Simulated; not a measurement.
# Hg4F4Li6N2, r2SCAN: a self-consistent calculation at fixed positions

Program: an electronic-structure code (development build), plane waves with its own PAW datasets. The cell is a stack of two films. It was generated, and needn't be a real material.

## Input

Lengths are in Å, energies in eV and positions fractional. Keys for the starting density, mixing and convergence are left out.

```yaml
crystal:
  lattice:
    - [3.77422, 0.025562, 0.024805]
    - [1.849588, -5.46383, 0.043198]
    - [0.08524, -0.072102, 12.912582]
  atoms:
    - { symbol: Hg, position: [0.321232, 0.128711, 0.127639] }
    - { symbol: Hg, position: [0.382072, 0.955759, 0.41554] }
    - { symbol: Hg, position: [0.089418, 0.529688, 0.187295] }
    - { symbol: Hg, position: [0.187513, 0.35319, 0.469565] }
    - { symbol: F, position: [0.51273, 0.739149, 0.061067] }
    - { symbol: F, position: [0.538731, 0.579562, 0.349673] }
    - { symbol: F, position: [0.919284, 0.899908, 0.225929] }
    - { symbol: F, position: [0.966325, 0.71047, 0.530212] }
    - { symbol: Li, position: [0.247876, 0.028676, 0.798588] }
    - { symbol: Li, position: [0.501331, 0.474095, 0.977802] }
    - { symbol: Li, position: [0.558737, 0.482457, 0.772885] }
    - { symbol: Li, position: [0.837235, 0.87903, 0.957958] }
    - { symbol: Li, position: [0.666496, 0.266586, 0.643747] }
    - { symbol: Li, position: [0.911926, 0.63836, 0.834721] }
    - { symbol: "N", position: [0.09977, 0.325646, 0.707153] }
    - { symbol: "N", position: [0.344361, 0.76233, 0.911086] }
kpoints:
  mp_grid: { grid: [5, 4, 2], shift: [0.0, 0.0, 0.5] }
magnetization:
  spin_polarized: false
scf:
  occupations: { method: fermi_dirac }
  lower_state_search: "off"
hamiltonian:
  pseudopotentials: { kind: paw }
  xc: r2scan
basis:
  ecutwfc: 500
```

## Result

- Free energy: -60548.0126 eV per cell, -3784.2508 eV per atom (its zero depends on the PAW datasets)
- Energy extrapolated to zero smearing: -60547.9629 eV per cell
- Valence electrons: 136
- k-points at the start of the run: 20
- Spin: not polarised

Electrons near each atom are the smooth valence density's integral over a sphere (radii in Å: Hg 1.40, F 0.96, Li 1.40, N 1.02). The spheres may overlap, only waves up to 11 Å⁻¹ are summed, and the values aren't ionic charges.

| Atom | Electrons |
|---|---|
| Hg 1 | 18.67 |
| Hg 2 | 18.66 |
| Hg 3 | 18.70 |
| Hg 4 | 18.73 |
| F 5 | 6.71 |
| F 6 | 6.66 |
| F 7 | 6.70 |
| F 8 | 6.67 |
| Li 9 | 3.02 |
| Li 10 | 3.49 |
| Li 11 | 2.92 |
| Li 12 | 3.15 |
| Li 13 | 2.97 |
| Li 14 | 2.91 |
| N 15 | 4.59 |
| N 16 | 4.71 |

Long-wave Fourier components of the smooth valence density, as its integral over the cell times exp(-iG·r), in electrons:

| h k l | d, Å | Re | Im |
|---|---|---|---|
| 0 0 1 | 12.911 | -8.83 | -40.2 |
| 0 0 2 | 6.456 | 10.7 | -5.22 |
| 0 1 0 | 5.476 | -5.71 | 2.27 |
| 0 1 1 | 5.062 | 6.37 | 5.54 |
| 0 1 -1 | 5.021 | -0.57 | 12.3 |
| 0 0 3 | 4.304 | -34.9 | -25.8 |
| 0 1 2 | 4.199 | -6.79 | 6.34 |
| 0 1 -2 | 4.153 | 19.7 | -3.67 |
| 1 0 0 | 3.583 | -0.85 | -39.7 |
| 1 1 0 | 3.553 | -38.1 | -5.62 |
| 1 0 1 | 3.461 | -22.0 | 7.66 |
| 1 0 -1 | 3.445 | 11.1 | 5.01 |
| 1 1 1 | 3.440 | 12.8 | 18.1 |
| 1 1 -1 | 3.411 | 6.95 | -18.7 |

This state isn't known to be the ground state.
